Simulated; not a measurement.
# YCd2O8, PBE: a self-consistent calculation at fixed positions

Program: an electronic-structure code (development build), plane waves with its own PAW datasets. The cell is a crystal's, with a point defect. It was generated, and needn't be a real material.

## Input

Lengths are in Å, energies in eV and positions fractional. Keys for the starting density, mixing and convergence are left out.

```yaml
crystal:
  lattice:
    - [-3.661872, 3.898319, 3.451233]
    - [3.608608, -3.668393, 3.130623]
    - [3.705246, 3.711767, -3.190926]
  atoms:
    - { symbol: "Y", position: [0.138786, 0.906807, 0.277308] }
    - { symbol: Cd, position: [0.616353, 0.402607, 0.261507] }
    - { symbol: Cd, position: [0.398214, 0.646255, 0.798357] }
    - { symbol: O, position: [0.64728, 0.209845, 0.432057] }
    - { symbol: O, position: [0.164796, 0.229908, 0.566882] }
    - { symbol: O, position: [0.246294, 0.160566, 0.038775] }
    - { symbol: O, position: [0.173925, 0.625725, 0.928116] }
    - { symbol: O, position: [0.368305, 0.831733, 0.544143] }
    - { symbol: O, position: [0.825902, 0.439439, 0.094894] }
    - { symbol: O, position: [0.730643, 0.77537, 0.937981] }
    - { symbol: O, position: [0.797016, 0.754461, 0.447516] }
kpoints:
  mp_grid: { grid: [4, 4, 4], shift: [0.5, 0.5, 0.5] }
magnetization:
  spin_polarized: false
scf:
  occupations: { method: fermi_dirac }
  lower_state_search: "off"
hamiltonian:
  pseudopotentials: { kind: paw }
  xc: pbe
basis:
  ecutwfc: 420
```

## Result

- Free energy: -24872.5149 eV per cell, -2261.1377 eV per atom (its zero depends on the PAW datasets)
- Energy extrapolated to zero smearing: -24872.2520 eV per cell
- Valence electrons: 99
- k-points at the start of the run: 32
- Spin: not polarised

Electrons near each atom are the smooth valence density's integral over a sphere (radii in Å: Y 1.40, Cd 1.40, O 0.95). The spheres may overlap, only waves up to 11 Å⁻¹ are summed, and the values aren't ionic charges.

| Atom | Electrons |
|---|---|
| Y 1 | 8.96 |
| Cd 2 | 20.31 |
| Cd 3 | 19.84 |
| O 4 | 5.47 |
| O 5 | 5.45 |
| O 6 | 5.43 |
| O 7 | 5.52 |
| O 8 | 5.40 |
| O 9 | 5.49 |
| O 10 | 5.56 |
| O 11 | 5.56 |

Long-wave Fourier components of the smooth valence density, as its integral over the cell times exp(-iG·r), in electrons:

| h k l | d, Å | Re | Im |
|---|---|---|---|
| 0 0 1 | 5.301 | 1.88 | -8.83 |
| 1 -1 0 | 5.236 | 5.43 | -10.9 |
| 1 0 0 | 5.148 | -19.0 | -4.13 |
| 1 0 -1 | 4.929 | -20.2 | 0.87 |
| 0 1 0 | 4.846 | -17.3 | 9.95 |
| 0 1 -1 | 4.807 | 11.6 | 7.35 |
| 1 -1 1 | 3.798 | -40.4 | 1.96 |
| 1 -1 -1 | 3.656 | 41.6 | 6.27 |
| 1 1 -1 | 3.285 | -1.12 | 6.50 |
| 1 0 1 | 3.079 | 21.1 | -6.94 |
| 2 -1 0 | 3.074 | 20.5 | -1.37 |
| 2 -1 -1 | 2.988 | -25.4 | -8.20 |
| 0 1 1 | 2.974 | -28.4 | 4.89 |
| 0 1 -2 | 2.947 | 30.4 | 2.89 |

This state isn't known to be the ground state.
